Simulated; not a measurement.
# BiTiF6, LDA: a self-consistent calculation at fixed positions

Program: an electronic-structure code (development build), plane waves with its own PAW datasets. The cell is a known structure type with other elements put in, at an estimated volume. It was generated, and needn't be a real material.

## Input

Lengths are in Å, energies in eV and positions fractional. Keys for the starting density, mixing and convergence are left out.

```yaml
crystal:
  lattice:
    - [2.60650528, 4.51459633, 0.0]
    - [-2.60650528, 4.51459633, 0.0]
    - [0.0, -3.00972826, 4.6693661]
  atoms:
    - { symbol: Bi, position: [0.5, 0.5, 0.5] }
    - { symbol: Ti, position: [0.0, 0.0, 0.0] }
    - { symbol: F, position: [0.239, 0.619, 0.76] }
    - { symbol: F, position: [0.902, 0.239, 0.76] }
    - { symbol: F, position: [0.619, 0.902, 0.76] }
    - { symbol: F, position: [0.761, 0.381, 0.24] }
    - { symbol: F, position: [0.098, 0.761, 0.24] }
    - { symbol: F, position: [0.381, 0.098, 0.24] }
kpoints:
  mp_grid: { grid: [4, 4, 4], shift: [0.0, 0.0, 0.0] }
magnetization:
  spin_polarized: false
scf:
  occupations: { method: fermi_dirac, width: 0.05 }
  lower_state_search: "off"
hamiltonian:
  pseudopotentials: { kind: paw }
  xc: lda
basis:
  ecutwfc: 420
```

## Result

- Free energy: -19303.3879 eV per cell, -2412.9235 eV per atom (its zero depends on the PAW datasets)
- Energy extrapolated to zero smearing: -19303.3301 eV per cell
- Valence electrons: 69
- k-points at the start of the run: 14
- Spin: not polarised

Electrons near each atom are the smooth valence density's integral over a sphere (radii in Å: Bi 1.40, Ti 1.40, F 0.96). The spheres may overlap, only waves up to 11 Å⁻¹ are summed, and the values aren't ionic charges.

| Atom | Electrons |
|---|---|
| Bi 1 | 13.02 |
| Ti 2 | 11.66 |
| F 3 | 6.74 |
| F 4 | 6.74 |
| F 5 | 6.74 |
| F 6 | 6.74 |
| F 7 | 6.74 |
| F 8 | 6.74 |

Long-wave Fourier components of the smooth valence density, as its integral over the cell times exp(-iG·r), in electrons:

| h k l | d, Å | Re | Im |
|---|---|---|---|
| 0 0 1 | 4.669 | 0.78 | 0.00 |
| 0 1 0 | 4.297 | 0.43 | 0.00 |
| 1 1 -1 | 4.297 | 0.43 | 0.00 |
| 1 0 0 | 4.297 | 0.43 | 0.00 |
| 0 1 -1 | 3.795 | 21.1 | 0.00 |
| 1 1 0 | 3.795 | 21.1 | 0.00 |
| 1 0 -1 | 3.795 | 21.1 | 0.00 |
| 1 1 -2 | 2.767 | 11.4 | 0.00 |
| 0 1 1 | 2.767 | 11.4 | 0.00 |
| 1 0 1 | 2.767 | 11.4 | 0.00 |
| 1 2 -1 | 2.607 | -1.40 | 0.00 |
| 1 -1 0 | 2.607 | -1.40 | 0.00 |
| 2 1 -1 | 2.607 | -1.40 | 0.00 |
| 0 1 -2 | 2.381 | -1.19 | 0.00 |

This state isn't known to be the ground state.
